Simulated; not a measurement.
# TbB2, a composed functional: a self-consistent calculation at fixed positions

Program: an electronic-structure code (development build), plane waves with its own PAW datasets. The cell is a known structure type with other elements put in, then strained and with its atoms displaced. It was generated, and needn't be a real material.

## Input

Lengths are in Å, energies in eV and positions fractional. Keys for the starting density, mixing and convergence are left out.

```yaml
crystal:
  lattice:
    - [1.658533, 2.872747, 5.6e-05]
    - [-1.658544, 2.872754, 2.1e-05]
    - [4.2e-05, 5.4e-05, 4.02775]
  atoms:
    - { symbol: Tb, position: [0.988731, 0.006114, 0.012899] }
    - { symbol: B, position: [0.320689, 0.358855, 0.494238] }
    - { symbol: B, position: [0.590467, 0.710168, 0.526238] }
kpoints:
  mp_grid: { grid: [6, 6, 5], shift: [0.0, 0.0, 0.5] }
magnetization:
  spin_polarized: false
scf:
  occupations: { method: fermi_dirac }
  lower_state_search: standard
hamiltonian:
  pseudopotentials: { kind: paw }
  xc: { exchange: r2scan, correlation: pbe }
basis:
  ecutwfc: 500
```

## Result

- Free energy: -10264.8862 eV per cell, -3421.6287 eV per atom (its zero depends on the PAW datasets)
- Energy extrapolated to zero smearing: -10264.8579 eV per cell
- Valence electrons: 25
- k-points at the start of the run: 92
- Spin: not polarised

Electrons near each atom are the smooth valence density's integral over a sphere (radii in Å: Tb 1.40, B 1.15). The spheres may overlap, only waves up to 11 Å⁻¹ are summed, and the values aren't ionic charges.

| Atom | Electrons |
|---|---|
| Tb 1 | 16.91 |
| B 2 | 2.92 |
| B 3 | 2.93 |

Long-wave Fourier components of the smooth valence density, as the integral over the cell of the density times exp(-iG·r), in electrons:

| h k l | d, Å | Re | Im |
|---|---|---|---|
| 0 0 1 | 4.028 | 9.98 | -0.88 |
| 1 1 0 | 2.873 | 10.2 | 0.29 |
| 0 1 0 | 2.873 | 9.96 | -0.16 |
| 1 0 0 | 2.873 | 9.42 | 0.29 |
| 1 1 1 | 2.339 | 9.96 | -0.45 |
| 1 0 1 | 2.339 | 10.2 | 0.13 |
| 0 1 -1 | 2.339 | 10.1 | 0.24 |
| 1 1 -1 | 2.339 | 9.56 | 1.10 |
| 0 1 1 | 2.339 | 9.69 | -1.26 |
| 1 0 -1 | 2.339 | 10.3 | 1.84 |
| 0 0 2 | 2.014 | 8.35 | -1.33 |
| 1 2 0 | 1.659 | 5.76 | -0.05 |
| 2 1 0 | 1.659 | 5.78 | 0.64 |
| 1 -1 0 | 1.659 | 5.81 | 0.73 |

This state isn't known to be the ground state. Spin polarisation was switched off, and a magnetic state may lie much lower.
